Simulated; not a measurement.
# CaK2C2O6, r2SCAN: a self-consistent calculation at fixed positions

Program: an electronic-structure code (development build), plane waves with its own PAW datasets. The cell is strained, with displaced atoms. It was generated, and needn't be a real material.

## Input

Lengths are in Å, energies in eV and positions fractional. Keys for the starting density, mixing and convergence are left out.

```yaml
crystal:
  lattice:
    - [2.754694, 4.69497, -0.037156]
    - [-2.766506, 4.70179, -0.050048]
    - [0.018411, -3.188777, 6.180977]
  atoms:
    - { symbol: Ca, position: [0.996188, 0.02004, 0.99263] }
    - { symbol: K, position: [0.218443, 0.213981, 0.642716] }
    - { symbol: K, position: [0.801362, 0.769067, 0.371905] }
    - { symbol: C, position: [0.61011, 0.568921, 0.772553] }
    - { symbol: C, position: [0.402673, 0.421785, 0.238353] }
    - { symbol: O, position: [0.736355, 0.313639, 0.756746] }
    - { symbol: O, position: [0.689703, 0.719598, 0.760008] }
    - { symbol: O, position: [0.303624, 0.713926, 0.733146] }
    - { symbol: O, position: [0.279179, 0.673992, 0.234502] }
    - { symbol: O, position: [0.701511, 0.290416, 0.247254] }
    - { symbol: O, position: [0.276155, 0.273311, 0.254876] }
kpoints:
  mp_grid: { grid: [4, 4, 3], shift: [0.0, 0.5, 0.0] }
magnetization:
  spin_polarized: false
scf:
  occupations: { method: fermi_dirac, width: 0.0553 }
  lower_state_search: "off"
hamiltonian:
  pseudopotentials: { kind: paw }
  xc: r2scan
basis:
  ecutwfc: 500
```

## Result

- Free energy: -8827.3163 eV per cell, -802.4833 eV per atom (its zero depends on the PAW datasets)
- Energy extrapolated to zero smearing: -8827.3163 eV per cell
- Valence electrons: 72
- k-points at the start of the run: 24
- Spin: not polarised

Electrons near each atom are the smooth valence density's integral over a sphere (radii in Å: Ca 1.40, K 1.40, C 1.06, O 0.95). The spheres may overlap, only waves up to 11 Å⁻¹ are summed, and the values aren't ionic charges.

| Atom | Electrons |
|---|---|
| Ca 1 | 8.43 |
| K 2 | 7.85 |
| K 3 | 7.85 |
| C 4 | 6.62 |
| C 5 | 5.65 |
| O 6 | 6.14 |
| O 7 | 6.23 |
| O 8 | 5.84 |
| O 9 | 6.08 |
| O 10 | 5.82 |
| O 11 | 5.89 |

Long-wave Fourier components of the smooth valence density, as its integral over the cell times exp(-iG·r), in electrons:

| h k l | d, Å | Re | Im |
|---|---|---|---|
| 0 0 1 | 6.151 | -0.56 | 0.80 |
| 0 1 0 | 4.599 | -4.42 | -1.11 |
| 1 0 0 | 4.599 | -1.40 | -0.11 |
| 1 1 -1 | 4.573 | -2.22 | -1.75 |
| 0 1 -1 | 4.257 | 8.91 | -2.33 |
| 1 0 -1 | 4.236 | 8.60 | 1.57 |
| 1 1 0 | 4.155 | 8.84 | -2.26 |
| 1 1 -2 | 3.322 | -1.35 | 3.15 |
| 1 0 1 | 3.302 | -0.38 | 0.07 |
| 0 1 1 | 3.292 | 0.21 | -0.11 |
| 0 0 2 | 3.075 | -27.2 | 0.17 |
| 0 1 -2 | 2.937 | 24.3 | 0.43 |
| 1 0 -2 | 2.923 | 26.7 | -0.27 |
| 1 1 1 | 2.877 | 25.0 | -0.58 |

This state isn't known to be the ground state.
